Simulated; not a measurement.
# Mg2Ni4O4H8, PBE +U: a self-consistent calculation at fixed positions

Program: an electronic-structure code (development build), plane waves with its own PAW datasets. The cell is a known structure type with other elements put in, at an estimated volume. It was generated, and needn't be a real material.

## Input

Lengths are in Å, energies in eV and positions fractional. Keys for the starting density, mixing and convergence are left out.

```yaml
crystal:
  lattice:
    - [3.264169, 3.77705329, 0.0]
    - [3.264169, -3.77705329, 0.0]
    - [1.00417433, 0.0, -6.3688995]
  atoms:
    - { symbol: Mg, position: [0.0, 0.0, 0.0] }
    - { symbol: Mg, position: [0.0, 0.0, 0.5] }
    - { symbol: Ni, position: [0.2441, 0.2441, 0.21485], spin: 2.0 }
    - { symbol: Ni, position: [0.2441, 0.2441, 0.71485], spin: 2.0 }
    - { symbol: Ni, position: [0.7559, 0.7559, 0.28515], spin: -2.0 }
    - { symbol: Ni, position: [0.7559, 0.7559, 0.78515], spin: -2.0 }
    - { symbol: O, position: [0.2363, 0.7637, 0.0] }
    - { symbol: O, position: [0.2363, 0.7637, 0.5] }
    - { symbol: O, position: [0.7637, 0.2363, 0.0] }
    - { symbol: O, position: [0.7637, 0.2363, 0.5] }
    - { symbol: H, position: [0.390414, 0.770499, 0.426116] }
    - { symbol: H, position: [0.390414, 0.770499, 0.926116] }
    - { symbol: H, position: [0.229501, 0.609586, 0.073884] }
    - { symbol: H, position: [0.229501, 0.609586, 0.573884] }
    - { symbol: H, position: [0.609586, 0.229501, 0.073884] }
    - { symbol: H, position: [0.609586, 0.229501, 0.573884] }
    - { symbol: H, position: [0.770499, 0.390414, 0.426116] }
    - { symbol: H, position: [0.770499, 0.390414, 0.926116] }
kpoints:
  mp_grid: { grid: [4, 4, 3], shift: [0.5, 0.5, 0.0] }
magnetization:
  spin_polarized: true
scf:
  occupations: { method: fermi_dirac }
hamiltonian:
  pseudopotentials: { kind: paw }
  xc: pbe
  hubbard:
    projectors: all-electron-ortho-atomic
    sites: [{ species: Ni, l: d, u_eff: 2.43 }]
basis:
  ecutwfc: 420
```

## Result

- Free energy: -29581.4319 eV per cell, -1643.4129 eV per atom (its zero depends on the PAW datasets)
- Energy extrapolated to zero smearing: -29581.3403 eV per cell
- Valence electrons: 124
- k-points at the start of the run: 16
- Spin: collinear
- Total spin moment of the cell: about -1.3 μB

Electrons near each atom are the smooth valence density's integral over a sphere (radii in Å: Mg 1.40, Ni 1.38, O 0.95, H 0.66). The spheres may overlap, only waves up to 11 Å⁻¹ are summed, and the values aren't ionic charges. The spin moments are the program's own, from other spheres that don't overlap.

| Atom | Electrons | Spin moment, μB |
|---|---|---|
| Mg 1 | 10.78 | 0.00 |
| Mg 2 | 10.78 | 0.00 |
| Ni 3 | 17.49 | -0.31 |
| Ni 4 | 17.49 | -0.31 |
| Ni 5 | 17.49 | -0.31 |
| Ni 6 | 17.49 | -0.31 |
| O 7 | 6.29 | 0.00 |
| O 8 | 6.29 | 0.00 |
| O 9 | 6.29 | 0.00 |
| O 10 | 6.29 | 0.00 |
| H 11 | 1.41 | 0.00 |
| H 12 | 1.41 | 0.00 |
| H 13 | 1.41 | 0.00 |
| H 14 | 1.41 | 0.00 |
| H 15 | 1.41 | 0.00 |
| H 16 | 1.41 | 0.00 |
| H 17 | 1.41 | 0.00 |
| H 18 | 1.41 | 0.00 |

Long-wave Fourier components of the smooth valence density, as its integral over the cell times exp(-iG·r), in electrons:

| h k l | d, Å | Re | Im |
|---|---|---|---|
| 0 1 0 | 4.905 | 19.4 | 0.00 |
| 1 0 0 | 4.905 | 19.4 | 0.00 |
| 1 -1 0 | 3.777 | 52.5 | 0.00 |
| 1 1 0 | 3.224 | -20.5 | 0.00 |
| 0 0 2 | 3.184 | -14.9 | 0.00 |
| 0 1 2 | 2.828 | -10.6 | 0.00 |
| 1 0 2 | 2.828 | -10.6 | 0.00 |
| 0 1 -2 | 2.537 | 33.9 | 0.00 |
| 1 0 -2 | 2.537 | 33.9 | 0.00 |
| 1 1 2 | 2.466 | 74.4 | 0.00 |
| 0 2 0 | 2.452 | -52.9 | 0.00 |
| 2 0 0 | 2.452 | -52.9 | 0.00 |
| 1 -1 2 | 2.435 | -48.2 | 0.00 |
| 1 -1 -2 | 2.435 | -48.2 | 0.00 |

This state isn't known to be the ground state.
